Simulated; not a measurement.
# Ni4Si4Y3C3, r2SCAN: a self-consistent calculation at fixed positions

Program: an electronic-structure code (development build), plane waves with its own PAW datasets. The cell is a known structure type with other elements put in, then strained and with its atoms displaced. It was generated, and needn't be a real material.

## Input

Lengths are in Å, energies in eV and positions fractional. Keys for the starting density, mixing and convergence are left out.

```yaml
crystal:
  lattice:
    - [-0.027188, 3.741475, 0.053674]
    - [3.729472, -0.027188, -0.001373]
    - [1.856089, 1.663775, -13.603731]
  atoms:
    - { symbol: Ni, position: [0.069412, 0.608393, 0.792428] }
    - { symbol: Ni, position: [0.628308, 0.100582, 0.797333] }
    - { symbol: Ni, position: [0.900793, 0.410218, 0.196978] }
    - { symbol: Ni, position: [0.386302, 0.893143, 0.203501] }
    - { symbol: Si, position: [0.13066, 0.186975, 0.700983] }
    - { symbol: Si, position: [0.841701, 0.862581, 0.292006] }
    - { symbol: Si, position: [0.582671, 0.553205, 0.885952] }
    - { symbol: Si, position: [0.431891, 0.445136, 0.11578] }
    - { symbol: "Y", position: [0.000923, 0.998418, 0.999493] }
    - { symbol: C, position: [0.175373, 0.215846, 0.586484] }
    - { symbol: C, position: [0.787588, 0.772797, 0.402516] }
    - { symbol: C, position: [0.483091, 0.513134, 0.002581] }
    - { symbol: "Y", position: [0.295322, 0.305144, 0.403042] }
    - { symbol: "Y", position: [0.720479, 0.694014, 0.59784] }
kpoints:
  mp_grid: { grid: [5, 5, 2], shift: [0.5, 0.0, 0.0] }
magnetization:
  spin_polarized: false
scf:
  occupations: { method: fermi_dirac }
  lower_state_search: "off"
hamiltonian:
  pseudopotentials: { kind: paw }
  xc: r2scan
basis:
  ecutwfc: 500
```

## Result

- Free energy: -38275.5858 eV per cell, -2733.9704 eV per atom (its zero depends on the PAW datasets)
- Energy extrapolated to zero smearing: -38275.5014 eV per cell
- Valence electrons: 133
- k-points at the start of the run: 26
- Spin: not polarised

Electrons near each atom are the smooth valence density's integral over a sphere (radii in Å: Ni 1.38, Si 1.40, Y 1.40, C 1.06). The spheres may overlap, only waves up to 11 Å⁻¹ are summed, and the values aren't ionic charges.

| Atom | Electrons |
|---|---|
| Ni 1 | 18.30 |
| Ni 2 | 18.27 |
| Ni 3 | 18.35 |
| Ni 4 | 18.33 |
| Si 5 | 4.94 |
| Si 6 | 5.02 |
| Si 7 | 4.87 |
| Si 8 | 5.13 |
| Y 9 | 8.87 |
| C 10 | 4.10 |
| C 11 | 4.13 |
| C 12 | 4.53 |
| Y 13 | 8.85 |
| Y 14 | 8.87 |

Long-wave Fourier components of the smooth valence density, as its integral over the cell times exp(-iG·r), in electrons:

| h k l | d, Å | Re | Im |
|---|---|---|---|
| 0 0 1 | 13.626 | 14.9 | 0.04 |
| 0 0 2 | 6.813 | -38.5 | -1.86 |
| 0 0 3 | 4.542 | -32.5 | -2.03 |
| 1 0 0 | 3.720 | 5.69 | 3.82 |
| 0 1 1 | 3.695 | 2.02 | 1.23 |
| 0 1 0 | 3.695 | -1.88 | 1.93 |
| 1 0 1 | 3.691 | -5.45 | 4.64 |
| 1 0 -1 | 3.494 | 10.2 | -2.37 |
| 0 1 2 | 3.450 | 4.18 | 0.20 |
| 0 1 -1 | 3.449 | 3.83 | -0.28 |
| 1 0 2 | 3.424 | -1.28 | -4.14 |
| 0 0 4 | 3.406 | 15.5 | 0.92 |
| 1 0 -2 | 3.126 | -2.48 | -1.63 |
| 0 1 3 | 3.078 | -2.61 | 2.15 |

This state isn't known to be the ground state.
